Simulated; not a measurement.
# LaSe5Sn4, r2SCAN: a self-consistent calculation at fixed positions

Program: an electronic-structure code (development build), plane waves with its own PAW datasets. The cell is a known structure type with other elements put in, at an estimated volume. It was generated, and needn't be a real material.

## Input

Lengths are in Å, energies in eV and positions fractional. Keys for the starting density, mixing and convergence are left out.

```yaml
crystal:
  lattice:
    - [5.38597, 0.0, 0.0]
    - [-2.692985, 4.664387, 0.0]
    - [-2.692985, 1.554796, 12.090793]
  atoms:
    - { symbol: La, position: [0.499, 0.501, 0.497] }
    - { symbol: Se, position: [0.591, 0.409, 0.773] }
    - { symbol: Se, position: [0.939, 0.061, 0.817] }
    - { symbol: Sn, position: [0.7673, 0.2327, 0.3019] }
    - { symbol: Sn, position: [0.6785, 0.3215, 0.0355] }
    - { symbol: Se, position: [0.855, 0.145, 0.565] }
    - { symbol: Sn, position: [0.2213, 0.7787, 0.6639] }
    - { symbol: Se, position: [0.06, 0.94, 0.18] }
    - { symbol: Sn, position: [0.3137, 0.6863, 0.9411] }
    - { symbol: Se, position: [0.138, 0.862, 0.414] }
kpoints:
  mp_grid: { grid: [4, 4, 2], shift: [0.5, 0.5, 0.0] }
magnetization:
  spin_polarized: false
scf:
  occupations: { method: fermi_dirac }
  lower_state_search: "off"
hamiltonian:
  pseudopotentials: { kind: paw }
  xc: r2scan
basis:
  ecutwfc: 500
```

## Result

- Free energy: -57811.2744 eV per cell, -5781.1274 eV per atom (its zero depends on the PAW datasets)
- Energy extrapolated to zero smearing: -57811.1431 eV per cell
- Valence electrons: 147
- k-points at the start of the run: 12
- Spin: not polarised

Electrons near each atom are the smooth valence density's integral over a sphere (radii in Å: La 1.40, Se 1.40, Sn 1.40). The spheres may overlap, only waves up to 11 Å⁻¹ are summed, and the values aren't ionic charges.

| Atom | Electrons |
|---|---|
| La 1 | 8.10 |
| Se 2 | 14.76 |
| Se 3 | 14.71 |
| Sn 4 | 11.95 |
| Sn 5 | 11.97 |
| Se 6 | 14.96 |
| Sn 7 | 11.98 |
| Se 8 | 14.73 |
| Sn 9 | 11.97 |
| Se 10 | 14.96 |

Long-wave Fourier components of the smooth valence density, as its integral over the cell times exp(-iG·r), in electrons:

| h k l | d, Å | Re | Im |
|---|---|---|---|
| 0 0 1 | 12.091 | -8.12 | 14.2 |
| 0 0 2 | 6.045 | -3.25 | 5.70 |
| 1 0 0 | 4.626 | 18.2 | 7.56 |
| 1 -1 -1 | 4.626 | 18.2 | -7.55 |
| 0 1 0 | 4.626 | 18.2 | -7.56 |
| 0 1 1 | 4.517 | -8.31 | -14.3 |
| 1 0 -1 | 4.517 | -8.31 | 14.3 |
| 1 -1 0 | 4.517 | -8.32 | -14.3 |
| 1 0 1 | 4.148 | -10.5 | -9.57 |
| 0 1 -1 | 4.148 | -10.5 | 9.57 |
| 1 -1 -2 | 4.148 | -10.5 | 9.57 |
| 0 0 3 | 4.030 | -9.13 | -4.48 |
| 0 1 2 | 3.923 | -12.1 | 2.79 |
| 1 0 -2 | 3.923 | -12.1 | -2.79 |

This state isn't known to be the ground state.
